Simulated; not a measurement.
# O12Ba4Mo2Mn2, PBE +U: a self-consistent calculation at fixed positions

Program: an electronic-structure code (development build), plane waves with its own PAW datasets. The cell is a slab in vacuum. It was generated, and needn't be a real material.

## Input

Lengths are in Å, energies in eV and positions fractional. Keys for the starting density, mixing and convergence are left out.

```yaml
crystal:
  lattice:
    - [5.663658, 0.0, 0.0]
    - [2.782355, -4.869508, 0.0]
    - [0.0, 0.0, 25.04046432]
  atoms:
    - { symbol: O, position: [0.983403, 0.567386, 0.47203975], spin: 0.0 }
    - { symbol: O, position: [0.307918, 0.838801, 0.65021546], spin: 0.0 }
    - { symbol: O, position: [0.872519, 0.409224, 0.3787901], spin: 0.0 }
    - { symbol: O, position: [0.184772, 0.694664, 0.56790348], spin: 0.0 }
    - { symbol: O, position: [0.36399, 0.901933, 0.38338481], spin: 0.0 }
    - { symbol: O, position: [0.696433, 0.196282, 0.56952354], spin: 0.0 }
    - { symbol: O, position: [0.527036, 0.985516, 0.47031053], spin: 0.0 }
    - { symbol: O, position: [0.858641, 0.332447, 0.65591667], spin: 0.0 }
    - { symbol: O, position: [0.85913, 0.858269, 0.38670845], spin: 0.0 }
    - { symbol: O, position: [0.170476, 0.161732, 0.5716158], spin: 0.0 }
    - { symbol: O, position: [0.540036, 0.501282, 0.47106308], spin: 0.0 }
    - { symbol: O, position: [0.893443, 0.85165, 0.65404935], spin: 0.0 }
    - { symbol: Ba, position: [0.368088, 0.387005, 0.38100393], spin: 0.0 }
    - { symbol: Ba, position: [0.705427, 0.669925, 0.55886457], spin: 0.0 }
    - { symbol: Ba, position: [0.052645, 0.033597, 0.48100175], spin: 0.0 }
    - { symbol: Ba, position: [0.328133, 0.355163, 0.66054943], spin: 0.0 }
    - { symbol: Mo, position: [0.68472, 0.726067, 0.42703787], spin: 2.0 }
    - { symbol: Mo, position: [0.994818, 0.027469, 0.61390682], spin: -2.0 }
    - { symbol: Mn, position: [0.058623, 0.002503, 0.33945058], spin: 4.5 }
    - { symbol: Mn, position: [0.34708, 0.321343, 0.51628493], spin: -4.5 }
kpoints:
  mp_grid: { grid: [4, 4, 1], shift: [0.0, 0.0, 0.0] }
magnetization:
  spin_polarized: true
scf:
  occupations: { method: fermi_dirac }
hamiltonian:
  pseudopotentials: { kind: paw }
  xc: pbe
  hubbard:
    projectors: all-electron-ortho-atomic
    sites:
      - { species: Mn, l: d, u_eff: 6.72 }
      - { species: Mo, l: d, u_eff: 1.25 }
efield:
  axis: 3
  dipole_correction: true
basis:
  ecutwfc: 420
```

## Result

- Free energy: -48319.8012 eV per cell, -2415.9901 eV per atom (its zero depends on the PAW datasets)
- Energy extrapolated to zero smearing: -48319.7148 eV per cell
- Valence electrons: 170
- k-points at the start of the run: 10
- Spin: collinear
- Total spin moment of the cell: about 1.4 μB

Electrons near each atom are the smooth valence density's integral over a sphere (radii in Å: O 0.95, Ba 1.40, Mo 1.40, Mn 1.40). The spheres may overlap, only waves up to 11 Å⁻¹ are summed, and the values aren't ionic charges. The spin moments are the program's own, from other spheres that don't overlap.

| Atom | Electrons | Spin moment, μB |
|---|---|---|
| O 1 | 5.80 | 0.00 |
| O 2 | 5.71 | 0.25 |
| O 3 | 5.68 | 0.02 |
| O 4 | 5.70 | 0.12 |
| O 5 | 5.80 | 0.02 |
| O 6 | 5.80 | -0.01 |
| O 7 | 5.99 | 0.01 |
| O 8 | 5.70 | 0.08 |
| O 9 | 5.80 | 0.01 |
| O 10 | 5.83 | 0.01 |
| O 11 | 5.68 | 0.00 |
| O 12 | 5.83 | 0.05 |
| Ba 13 | 7.41 | 0.01 |
| Ba 14 | 7.46 | 0.00 |
| Ba 15 | 7.49 | 0.00 |
| Ba 16 | 7.37 | 0.00 |
| Mo 17 | 14.54 | 0.02 |
| Mo 18 | 15.07 | -0.02 |
| Mn 19 | 14.23 | 3.88 |
| Mn 20 | 14.37 | -4.03 |

Long-wave Fourier components of the smooth valence density, as its integral over the cell times exp(-iG·r), in electrons:

| h k l | d, Å | Re | Im |
|---|---|---|---|
| 0 0 1 | 25.041 | -134 | 3.03 |
| 0 0 2 | 12.520 | 54.2 | -2.15 |
| 0 0 3 | 8.347 | 15.0 | -1.94 |
| 0 0 4 | 6.260 | -35.3 | 4.39 |
| 0 0 5 | 5.008 | 13.1 | -1.79 |
| 1 0 0 | 4.918 | 15.4 | -6.03 |
| 1 1 0 | 4.874 | 8.34 | -3.17 |
| 0 1 0 | 4.870 | 14.9 | -0.75 |
| 1 0 1 | 4.825 | -3.07 | 5.32 |
| 1 0 -1 | 4.825 | -9.82 | 1.77 |
| 1 1 1 | 4.785 | -8.11 | 5.88 |
| 1 1 -1 | 4.785 | 6.57 | -4.25 |
| 0 1 1 | 4.780 | 0.47 | -2.04 |
| 0 1 -1 | 4.780 | -15.5 | 3.28 |

This state isn't known to be the ground state.
